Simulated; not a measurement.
# Eu2B2K2S8, r2SCAN: a self-consistent calculation at fixed positions

Program: an electronic-structure code (development build), plane waves with its own PAW datasets. The cell is disordered. It was generated, and needn't be a real material.

## Input

Lengths are in Å, energies in eV and positions fractional. Keys for the starting density, mixing and convergence are left out.

```yaml
crystal:
  lattice:
    - [7.236611, 0.440844, 0.16706]
    - [0.497943, 7.075667, 1.008126]
    - [-0.510896, -0.42069, 6.642598]
  atoms:
    - { symbol: Eu, position: [0.756534, 0.249761, 0.500791] }
    - { symbol: Eu, position: [0.261201, 0.318857, 0.623392] }
    - { symbol: B, position: [0.781106, 0.672999, 0.547038] }
    - { symbol: B, position: [0.159324, 0.596512, 0.911291] }
    - { symbol: K, position: [0.024937, 0.996967, 0.958809] }
    - { symbol: K, position: [0.372645, 0.812925, 0.524857] }
    - { symbol: S, position: [0.656499, 0.620287, 0.223019] }
    - { symbol: S, position: [0.457938, 0.90532, 0.053786] }
    - { symbol: S, position: [0.024607, 0.664867, 0.328848] }
    - { symbol: S, position: [0.518831, 0.531671, 0.897649] }
    - { symbol: S, position: [0.608839, 0.183389, 0.939466] }
    - { symbol: S, position: [0.050814, 0.345951, 0.203708] }
    - { symbol: S, position: [0.345683, 0.492832, 0.206831] }
    - { symbol: S, position: [0.885998, 0.454121, 0.868587] }
kpoints:
  mp_grid: { grid: [3, 3, 3], shift: [0.0, 0.0, 0.5] }
magnetization:
  spin_polarized: false
scf:
  occupations: { method: fermi_dirac }
  lower_state_search: standard
hamiltonian:
  pseudopotentials: { kind: paw }
  xc: r2scan
basis:
  ecutwfc: 500
```

## Result

- Free energy: -28185.7847 eV per cell, -2013.2703 eV per atom (its zero depends on the PAW datasets)
- Energy extrapolated to zero smearing: -28185.5409 eV per cell
- Valence electrons: 106
- k-points at the start of the run: 14
- Spin: not polarised

Electrons near each atom are the smooth valence density's integral over a sphere (radii in Å: Eu 1.40, B 1.15, K 1.40, S 1.32). The spheres may overlap, only waves up to 11 Å⁻¹ are summed, and the values aren't ionic charges.

| Atom | Electrons |
|---|---|
| Eu 1 | 14.64 |
| Eu 2 | 14.69 |
| B 3 | 2.13 |
| B 4 | 2.17 |
| K 5 | 7.87 |
| K 6 | 7.86 |
| S 7 | 5.17 |
| S 8 | 5.10 |
| S 9 | 5.15 |
| S 10 | 5.19 |
| S 11 | 5.13 |
| S 12 | 5.26 |
| S 13 | 5.23 |
| S 14 | 5.15 |

Long-wave Fourier components of the smooth valence density, as its integral over the cell times exp(-iG·r), in electrons:

| h k l | d, Å | Re | Im |
|---|---|---|---|
| 1 0 0 | 7.171 | -2.29 | -2.86 |
| 0 1 0 | 7.078 | -16.9 | -15.8 |
| 0 0 1 | 6.643 | -7.07 | 3.26 |
| 1 1 0 | 5.424 | 5.76 | -3.46 |
| 0 1 1 | 5.052 | 16.8 | 13.2 |
| 1 0 -1 | 5.046 | -3.17 | 2.00 |
| 1 -1 0 | 4.724 | -5.54 | 7.18 |
| 1 0 1 | 4.717 | 6.25 | -2.10 |
| 0 1 -1 | 4.659 | -5.92 | 8.02 |
| 1 1 1 | 4.224 | -1.68 | -2.27 |
| 1 1 -1 | 4.179 | 4.12 | -0.28 |
| 1 -1 -1 | 4.042 | 7.09 | -8.22 |
| 1 -1 1 | 3.682 | 10.1 | 1.16 |
| 2 0 0 | 3.586 | -8.18 | 3.61 |

This state isn't known to be the ground state.
